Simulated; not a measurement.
# C2S4, a composed functional: a self-consistent calculation at fixed positions

Program: an electronic-structure code (development build), plane waves with its own PAW datasets. The cell matches entry 1506829 of the Crystallography Open Database, at 1.019 times its volume per atom.

## Input

Lengths are in Å, energies in eV and positions fractional. Keys for the starting density, mixing and convergence are left out.

```yaml
crystal:
  lattice:
    - [3.037747, 2.692069, 0.0]
    - [3.037747, -2.692069, 0.0]
    - [0.0, 0.0, -8.410767]
  atoms:
    - { symbol: C, position: [0.0, 0.0, 0.0] }
    - { symbol: C, position: [0.5, 0.5, 0.5] }
    - { symbol: S, position: [0.21394, 0.78606, 0.87669] }
    - { symbol: S, position: [0.28606, 0.71394, 0.37669] }
    - { symbol: S, position: [0.78606, 0.21394, 0.12331] }
    - { symbol: S, position: [0.71394, 0.28606, 0.62331] }
kpoints:
  mp_grid: { grid: [3, 3, 1], shift: [0, 0, 0] }
magnetization:
  spin_polarized: false
scf:
  occupations: { method: fermi_dirac }
hamiltonian:
  pseudopotentials: { kind: paw }
  xc:
    exchange: pbe
    correlation: pbe
    exx: { coeff: 0.456, omega: 0.31 }
basis:
  ecutwfc: 420
```

## Result

The hybrid ran on the mesh above. Its free energy and density were then corrected to a 5×5×2 mesh, by adding the change that a PBE run showed between the two meshes.

- Free energy: -4110.8686 eV per cell, -685.1448 eV per atom (its zero depends on the PAW datasets)
- Valence electrons: 32
- k-points at the start of the run: 4
- Spin: not polarised

Electrons near each atom are the smooth valence density's integral over a sphere (radii in Å: C 1.06, S 1.32). The spheres may overlap, only waves up to 11 Å⁻¹ are summed, and the values aren't ionic charges.

| Atom | Electrons |
|---|---|
| C 1 | 4.30 |
| C 2 | 4.30 |
| S 3 | 5.73 |
| S 4 | 5.73 |
| S 5 | 5.73 |
| S 6 | 5.73 |

Long-wave Fourier components of the smooth valence density, as its integral over the cell times exp(-iG·r), in electrons:

| h k l | d, Å | Re | Im |
|---|---|---|---|
| 0 0 2 | 4.205 | 6.34 | 0.00 |
| 0 1 1 | 3.634 | 7.47 | 0.00 |
| 0 1 -1 | 3.634 | 7.47 | 0.00 |
| 1 0 1 | 3.634 | 7.47 | 0.00 |
| 1 0 -1 | 3.634 | 7.47 | 0.00 |
| 1 1 0 | 3.038 | 14.8 | 0.00 |
| 0 1 2 | 2.909 | -9.46 | 0.00 |
| 0 1 -2 | 2.909 | 9.46 | 0.00 |
| 1 0 2 | 2.909 | 9.46 | 0.00 |
| 1 0 -2 | 2.909 | -9.46 | 0.00 |
| 1 -1 0 | 2.692 | -3.55 | 0.00 |
| 1 -1 1 | 2.564 | 2.66 | 0.00 |
| 1 -1 -1 | 2.564 | -2.66 | 0.00 |
| 1 1 2 | 2.462 | 3.79 | 0.00 |

This state isn't known to be the ground state.
